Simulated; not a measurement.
# Ga2Zn6Y6, a composed functional: a self-consistent calculation at fixed positions

Program: an electronic-structure code (development build), plane waves with its own PAW datasets. The cell is disordered. It was generated, and needn't be a real material.

## Input

Lengths are in Å, energies in eV and positions fractional. Keys for the starting density, mixing and convergence are left out.

```yaml
crystal:
  lattice:
    - [7.264794, -0.847531, 0.660134]
    - [0.434385, 6.95816, -0.239165]
    - [0.684654, -1.194598, 6.510205]
  atoms:
    - { symbol: Ga, position: [0.423763, 0.850972, 0.138494] }
    - { symbol: Ga, position: [0.089771, 0.906418, 0.168847] }
    - { symbol: Zn, position: [0.047686, 0.187385, 0.469854] }
    - { symbol: Zn, position: [0.450764, 0.44974, 0.010225] }
    - { symbol: "Y", position: [0.790694, 0.684662, 0.001341] }
    - { symbol: "Y", position: [0.237754, 0.633007, 0.786923] }
    - { symbol: Zn, position: [0.8223, 0.123479, 0.231075] }
    - { symbol: Zn, position: [0.627044, 0.736177, 0.656878] }
    - { symbol: Zn, position: [0.455838, 0.624611, 0.37058] }
    - { symbol: Zn, position: [0.202986, 0.900244, 0.520391] }
    - { symbol: "Y", position: [0.445787, 0.226135, 0.433886] }
    - { symbol: "Y", position: [0.704736, 0.150902, 0.762968] }
    - { symbol: "Y", position: [0.126795, 0.196665, 0.901048] }
    - { symbol: "Y", position: [0.032002, 0.546939, 0.326411] }
kpoints:
  mp_grid: { grid: [3, 3, 3], shift: [0.0, 0.0, 0.5] }
magnetization:
  spin_polarized: false
scf:
  occupations: { method: cold, width: 0.0105 }
  lower_state_search: "off"
hamiltonian:
  pseudopotentials: { kind: paw }
  xc: { exchange: { slater: 0.78, rpbe: 0.22 }, correlation: vwn5 }
basis:
  ecutwfc: 420
```

## Result

- Free energy: -49771.6985 eV per cell, -3555.1213 eV per atom (its zero depends on the PAW datasets)
- Energy extrapolated to zero smearing: -49771.6984 eV per cell
- Valence electrons: 164
- k-points at the start of the run: 14
- Spin: not polarised

Electrons near each atom are the smooth valence density's integral over a sphere (radii in Å: Ga 1.40, Zn 1.40, Y 1.40). The spheres may overlap, only waves up to 11 Å⁻¹ are summed, and the values aren't ionic charges.

| Atom | Electrons |
|---|---|
| Ga 1 | 12.21 |
| Ga 2 | 12.39 |
| Zn 3 | 11.53 |
| Zn 4 | 11.39 |
| Y 5 | 8.89 |
| Y 6 | 8.98 |
| Zn 7 | 11.37 |
| Zn 8 | 11.24 |
| Zn 9 | 11.51 |
| Zn 10 | 11.52 |
| Y 11 | 8.88 |
| Y 12 | 8.81 |
| Y 13 | 8.93 |
| Y 14 | 8.86 |

Long-wave Fourier components of the smooth valence density, as its integral over the cell times exp(-iG·r), in electrons:

| h k l | d, Å | Re | Im |
|---|---|---|---|
| 1 0 0 | 7.179 | -3.46 | -17.5 |
| 0 1 0 | 6.825 | 9.91 | 12.9 |
| 0 0 1 | 6.375 | -2.76 | -19.2 |
| 1 0 1 | 5.336 | -9.69 | 0.45 |
| 0 1 -1 | 5.204 | -9.50 | 13.5 |
| 1 -1 0 | 4.981 | 11.2 | 15.8 |
| 1 1 0 | 4.913 | 27.4 | -16.1 |
| 1 -1 1 | 4.619 | 2.22 | 2.50 |
| 1 0 -1 | 4.348 | 2.89 | 13.7 |
| 0 1 1 | 4.255 | -3.48 | -2.78 |
| 1 1 -1 | 3.899 | 3.60 | 24.7 |
| 1 1 1 | 3.884 | -3.59 | -3.69 |
| 2 0 0 | 3.589 | 13.0 | -9.10 |
| 1 -1 -1 | 3.472 | 7.27 | -7.05 |

This state isn't known to be the ground state.
